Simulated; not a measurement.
# Sr4Cu12P10, a composed functional: a self-consistent calculation at fixed positions

Program: an electronic-structure code (development build), plane waves with its own PAW datasets. The cell is a crystal's, with a point defect. It was generated, and needn't be a real material.

## Input

Lengths are in Å, energies in eV and positions fractional. Keys for the starting density, mixing and convergence are left out.

```yaml
crystal:
  lattice:
    - [-0.034809, 8.204862, -0.003091]
    - [4.163856, -0.017404, -0.003236]
    - [2.082917, 2.047141, -12.396809]
  atoms:
    - { symbol: Sr, position: [0.178475, 0.318579, 0.285375] }
    - { symbol: Cu, position: [0.66234, 0.378991, 0.298463] }
    - { symbol: Sr, position: [0.331345, 0.680269, 0.700895] }
    - { symbol: Sr, position: [0.856064, 0.706939, 0.704779] }
    - { symbol: Cu, position: [0.029433, 0.551285, 0.888958] }
    - { symbol: Cu, position: [0.514518, 0.586202, 0.885128] }
    - { symbol: Cu, position: [0.265129, 0.068176, 0.892903] }
    - { symbol: Cu, position: [0.793037, 0.005492, 0.898735] }
    - { symbol: Cu, position: [0.487837, 0.452013, 0.105434] }
    - { symbol: Cu, position: [0.986419, 0.483761, 0.115579] }
    - { symbol: Cu, position: [0.213012, 0.962738, 0.106168] }
    - { symbol: Sr, position: [0.715844, 0.949729, 0.100302] }
    - { symbol: Cu, position: [0.376182, 0.267718, 0.491503] }
    - { symbol: Cu, position: [0.899066, 0.276468, 0.492647] }
    - { symbol: Cu, position: [0.125969, 0.729065, 0.479191] }
    - { symbol: Cu, position: [0.602399, 0.729855, 0.502197] }
    - { symbol: P, position: [0.217728, 0.494901, 0.011576] }
    - { symbol: P, position: [0.741052, 0.483986, 0.996454] }
    - { symbol: P, position: [0.03605, 0.106753, 0.810902] }
    - { symbol: P, position: [0.54987, 0.092543, 0.779293] }
    - { symbol: P, position: [0.434651, 0.896925, 0.198737] }
    - { symbol: P, position: [0.948993, 0.897703, 0.222084] }
    - { symbol: P, position: [0.090645, 0.253116, 0.60252] }
    - { symbol: P, position: [0.582341, 0.236818, 0.606576] }
    - { symbol: P, position: [0.413073, 0.84718, 0.406475] }
    - { symbol: P, position: [0.912968, 0.841603, 0.402906] }
kpoints:
  mp_grid: { grid: [3, 5, 2], shift: [0.0, 0.5, 0.5] }
magnetization:
  spin_polarized: false
scf:
  occupations: { method: fermi_dirac, width: 0.0502 }
  lower_state_search: "off"
hamiltonian:
  pseudopotentials: { kind: paw }
  xc: { exchange: { pbe: 0.36, slater: 0.64 }, correlation: pbe }
basis:
  ecutwfc: 420
```

## Result

- Free energy: -99808.6481 eV per cell, -3838.7942 eV per atom (its zero depends on the PAW datasets)
- Energy extrapolated to zero smearing: -99808.6189 eV per cell
- Valence electrons: 318
- k-points at the start of the run: 15
- Spin: not polarised

Electrons near each atom are the smooth valence density's integral over a sphere (radii in Å: Sr 1.40, Cu 1.40, P 1.39). The spheres may overlap, only waves up to 11 Å⁻¹ are summed, and the values aren't ionic charges.

| Atom | Electrons |
|---|---|
| Sr 1 | 8.23 |
| Cu 2 | 17.98 |
| Sr 3 | 8.17 |
| Sr 4 | 8.15 |
| Cu 5 | 18.86 |
| Cu 6 | 18.54 |
| Cu 7 | 18.64 |
| Cu 8 | 18.98 |
| Cu 9 | 18.79 |
| Cu 10 | 18.84 |
| Cu 11 | 18.86 |
| Sr 12 | 8.80 |
| Cu 13 | 18.78 |
| Cu 14 | 18.76 |
| Cu 15 | 18.90 |
| Cu 16 | 18.80 |
| P 17 | 4.84 |
| P 18 | 5.00 |
| P 19 | 4.95 |
| P 20 | 4.75 |
| P 21 | 4.73 |
| P 22 | 4.74 |
| P 23 | 4.59 |
| P 24 | 4.75 |
| P 25 | 4.76 |
| P 26 | 4.82 |

Long-wave Fourier components of the smooth valence density, as its integral over the cell times exp(-iG·r), in electrons:

| h k l | d, Å | Re | Im |
|---|---|---|---|
| 0 0 1 | 12.394 | 20.4 | -6.87 |
| 1 0 0 | 8.094 | 1.28 | -8.45 |
| 1 0 1 | 7.351 | 7.63 | -4.10 |
| 1 0 -1 | 6.319 | 5.38 | -10.2 |
| 0 0 2 | 6.197 | 61.8 | 21.4 |
| 1 0 2 | 5.363 | -6.39 | -9.32 |
| 1 0 -2 | 4.572 | 14.1 | -11.5 |
| 0 0 3 | 4.131 | -90.3 | 4.79 |
| 0 1 1 | 4.107 | -16.1 | 20.7 |
| 0 1 0 | 4.105 | -28.6 | -0.89 |
| 2 0 1 | 4.048 | -25.4 | 0.19 |
| 2 0 0 | 4.047 | 15.3 | -10.8 |
| 1 0 3 | 3.951 | -24.0 | 13.0 |
| 0 1 2 | 3.721 | 0.11 | 12.0 |

This state isn't known to be the ground state.
